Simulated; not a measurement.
# Ba2Pd2S2Ga2, r2SCAN: a self-consistent calculation at fixed positions

Program: an electronic-structure code (development build), plane waves with its own PAW datasets. The cell is a known structure type with other elements put in, at an estimated volume. It was generated, and needn't be a real material.

## Input

Lengths are in Å, energies in eV and positions fractional. Keys for the starting density, mixing and convergence are left out.

```yaml
crystal:
  lattice:
    - [4.169349, 0.0, 0.0]
    - [2.084674, -6.763576, 0.0]
    - [0.0, 0.0, -6.437818]
  atoms:
    - { symbol: Ba, position: [0.39205, 0.2159, 0.75] }
    - { symbol: Ba, position: [0.60795, 0.7841, 0.25] }
    - { symbol: Pd, position: [0.09778, 0.80444, 0.75] }
    - { symbol: Pd, position: [0.90222, 0.19556, 0.25] }
    - { symbol: S, position: [0.69394, 0.61212, 0.75] }
    - { symbol: S, position: [0.30606, 0.38788, 0.25] }
    - { symbol: Ga, position: [0.0, 0.0, 0.0] }
    - { symbol: Ga, position: [0.0, 0.0, 0.5] }
kpoints:
  mp_grid: { grid: [5, 3, 3], shift: [0.0, 0.0, 0.0] }
magnetization:
  spin_polarized: false
scf:
  occupations: { method: tetrahedron }
  lower_state_search: "off"
hamiltonian:
  pseudopotentials: { kind: paw }
  xc: r2scan
basis:
  ecutwfc: 500
```

## Result

- Free energy: -35295.2108 eV per cell, -4411.9013 eV per atom (its zero depends on the PAW datasets)
- Valence electrons: 94
- k-points at the start of the run: 16
- Spin: not polarised

Electrons near each atom are the smooth valence density's integral over a sphere (radii in Å: Ba 1.40, Pd 1.40, S 1.32, Ga 1.40). The spheres may overlap, only waves up to 11 Å⁻¹ are summed, and the values aren't ionic charges.

| Atom | Electrons |
|---|---|
| Ba 1 | 7.45 |
| Ba 2 | 7.45 |
| Pd 3 | 17.90 |
| Pd 4 | 17.90 |
| S 5 | 5.30 |
| S 6 | 5.30 |
| Ga 7 | 13.18 |
| Ga 8 | 13.18 |

Long-wave Fourier components of the smooth valence density, as its integral over the cell times exp(-iG·r), in electrons:

| h k l | d, Å | Re | Im |
|---|---|---|---|
| 0 1 0 | 6.764 | 30.2 | 0.00 |
| 0 1 1 | 4.663 | -21.8 | 0.00 |
| 0 1 -1 | 4.663 | 21.8 | 0.00 |
| 1 0 0 | 3.984 | 32.9 | 0.00 |
| 1 1 0 | 3.984 | 32.9 | 0.00 |
| 1 0 1 | 3.388 | 13.8 | 0.00 |
| 1 0 -1 | 3.388 | -13.8 | 0.00 |
| 1 1 1 | 3.388 | -13.8 | 0.00 |
| 1 1 -1 | 3.388 | 13.8 | 0.00 |
| 0 2 0 | 3.382 | -6.56 | 0.00 |
| 0 0 2 | 3.219 | -19.2 | 0.00 |
| 1 2 0 | 3.061 | 20.3 | 0.00 |
| 1 -1 0 | 3.061 | 20.3 | 0.00 |
| 0 2 1 | 2.994 | -6.94 | 0.00 |

This state isn't known to be the ground state.
